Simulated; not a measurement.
# Sn11O24, r2SCAN: a self-consistent calculation at fixed positions

Program: an electronic-structure code (development build), plane waves with its own PAW datasets. The cell is a crystal's, with a point defect. It was generated, and needn't be a real material.

## Input

Lengths are in Å, energies in eV and positions fractional. Keys for the starting density, mixing and convergence are left out.

```yaml
crystal:
  lattice:
    - [4.75375255, 4.75375255, 0.0]
    - [-4.75375255, 4.75375255, 0.0]
    - [0.0, 0.0, 9.41243006]
  atoms:
    - { symbol: Sn, position: [0.0, 0.0, 0.333333333] }
    - { symbol: Sn, position: [0.0, 0.0, 0.666666667] }
    - { symbol: Sn, position: [0.5, 0.5, 0.0] }
    - { symbol: Sn, position: [0.5, 0.5, 0.333333333] }
    - { symbol: Sn, position: [0.5, 0.5, 0.666666667] }
    - { symbol: Sn, position: [0.5, 0.0, 0.166666667] }
    - { symbol: Sn, position: [0.5, 0.0, 0.5] }
    - { symbol: Sn, position: [0.5, 0.0, 0.833333333] }
    - { symbol: Sn, position: [0.0, 0.5, 0.166666667] }
    - { symbol: Sn, position: [0.0, 0.5, 0.5] }
    - { symbol: Sn, position: [0.0, 0.5, 0.833333333] }
    - { symbol: O, position: [0.314678021, 0.0, 0.0], spin: 0.1667 }
    - { symbol: O, position: [0.304, 0.0, 0.333333333] }
    - { symbol: O, position: [0.304, 0.0, 0.666666667] }
    - { symbol: O, position: [0.804, 0.5, 0.0] }
    - { symbol: O, position: [0.804, 0.5, 0.333333333] }
    - { symbol: O, position: [0.804, 0.5, 0.666666667] }
    - { symbol: O, position: [0.685321979, 0.0, 0.0], spin: 0.1667 }
    - { symbol: O, position: [0.696, 0.0, 0.333333333] }
    - { symbol: O, position: [0.696, 0.0, 0.666666667] }
    - { symbol: O, position: [0.196, 0.5, 0.0] }
    - { symbol: O, position: [0.196, 0.5, 0.333333333] }
    - { symbol: O, position: [0.196, 0.5, 0.666666667] }
    - { symbol: O, position: [0.5, 0.696, 0.166666667] }
    - { symbol: O, position: [0.5, 0.696, 0.5] }
    - { symbol: O, position: [0.5, 0.696, 0.833333333] }
    - { symbol: O, position: [0.0, 0.202867813, 0.172506644], spin: 0.1667 }
    - { symbol: O, position: [0.0, 0.196, 0.5] }
    - { symbol: O, position: [0.0, 0.202867813, 0.827493356], spin: 0.1667 }
    - { symbol: O, position: [0.5, 0.304, 0.166666667] }
    - { symbol: O, position: [0.5, 0.304, 0.5] }
    - { symbol: O, position: [0.5, 0.304, 0.833333333] }
    - { symbol: O, position: [0.0, 0.797132187, 0.172506644], spin: 0.1667 }
    - { symbol: O, position: [0.0, 0.804, 0.5] }
    - { symbol: O, position: [0.0, 0.797132187, 0.827493356], spin: 0.1667 }
kpoints:
  mp_grid: { grid: [3, 3, 2], shift: [0.5, 0.5, 0.0] }
magnetization:
  spin_polarized: true
scf:
  occupations: { method: gaussian, width: 0.0128 }
hamiltonian:
  pseudopotentials: { kind: paw }
  xc: r2scan
basis:
  ecutwfc: 500
total_charge: -3
```

## Result

- Free energy: -80036.1986 eV per cell, -2286.7485 eV per atom (its zero depends on the PAW datasets)
- Energy extrapolated to zero smearing: -80036.1986 eV per cell
- Valence electrons: 301
- k-points at the start of the run: 8
- Spin: collinear

Electrons near each atom are the smooth valence density's integral over a sphere (radii in Å: Sn 1.40, O 0.95). The spheres may overlap, only waves up to 11 Å⁻¹ are summed, and the values aren't ionic charges. The spin moments are the program's own, from other spheres that don't overlap.

| Atom | Electrons | Spin moment, μB |
|---|---|---|
| Sn 1 | 12.82 | 0.00 |
| Sn 2 | 12.82 | 0.00 |
| Sn 3 | 12.80 | 0.00 |
| Sn 4 | 12.82 | 0.00 |
| Sn 5 | 12.82 | 0.00 |
| Sn 6 | 12.89 | 0.00 |
| Sn 7 | 12.83 | 0.00 |
| Sn 8 | 12.89 | 0.00 |
| Sn 9 | 12.92 | 0.00 |
| Sn 10 | 12.80 | 0.00 |
| Sn 11 | 12.92 | 0.00 |
| O 12 | 5.66 | 0.39 |
| O 13 | 5.85 | 0.00 |
| O 14 | 5.85 | 0.00 |
| O 15 | 5.85 | 0.00 |
| O 16 | 5.86 | 0.00 |
| O 17 | 5.86 | 0.00 |
| O 18 | 5.66 | 0.39 |
| O 19 | 5.85 | 0.00 |
| O 20 | 5.85 | 0.00 |
| O 21 | 5.85 | 0.00 |
| O 22 | 5.86 | 0.00 |
| O 23 | 5.86 | 0.00 |
| O 24 | 5.85 | 0.00 |
| O 25 | 5.86 | 0.00 |
| O 26 | 5.85 | 0.00 |
| O 27 | 5.74 | 0.05 |
| O 28 | 5.86 | 0.00 |
| O 29 | 5.74 | 0.05 |
| O 30 | 5.85 | 0.00 |
| O 31 | 5.86 | 0.00 |
| O 32 | 5.85 | 0.00 |
| O 33 | 5.74 | 0.05 |
| O 34 | 5.86 | 0.00 |
| O 35 | 5.74 | 0.05 |

Long-wave Fourier components of the smooth valence density, as its integral over the cell times exp(-iG·r), in electrons:

| h k l | d, Å | Re | Im |
|---|---|---|---|
| 0 0 1 | 9.412 | -13.3 | 0.00 |
| 0 1 0 | 6.723 | -12.8 | 0.00 |
| 1 0 0 | 6.723 | -12.1 | 0.00 |
| 0 1 1 | 5.471 | -11.8 | 0.00 |
| 0 1 -1 | 5.471 | -11.8 | 0.00 |
| 1 0 1 | 5.471 | -12.4 | 0.00 |
| 1 0 -1 | 5.471 | -12.4 | 0.00 |
| 1 1 0 | 4.754 | -12.1 | 0.00 |
| 1 -1 0 | 4.754 | -12.1 | 0.00 |
| 0 0 2 | 4.706 | -12.1 | 0.00 |
| 1 1 1 | 4.243 | -11.3 | 0.00 |
| 1 1 -1 | 4.243 | -11.3 | 0.00 |
| 1 -1 1 | 4.243 | -11.3 | 0.00 |
| 1 -1 -1 | 4.243 | -11.3 | 0.00 |

This state isn't known to be the ground state.
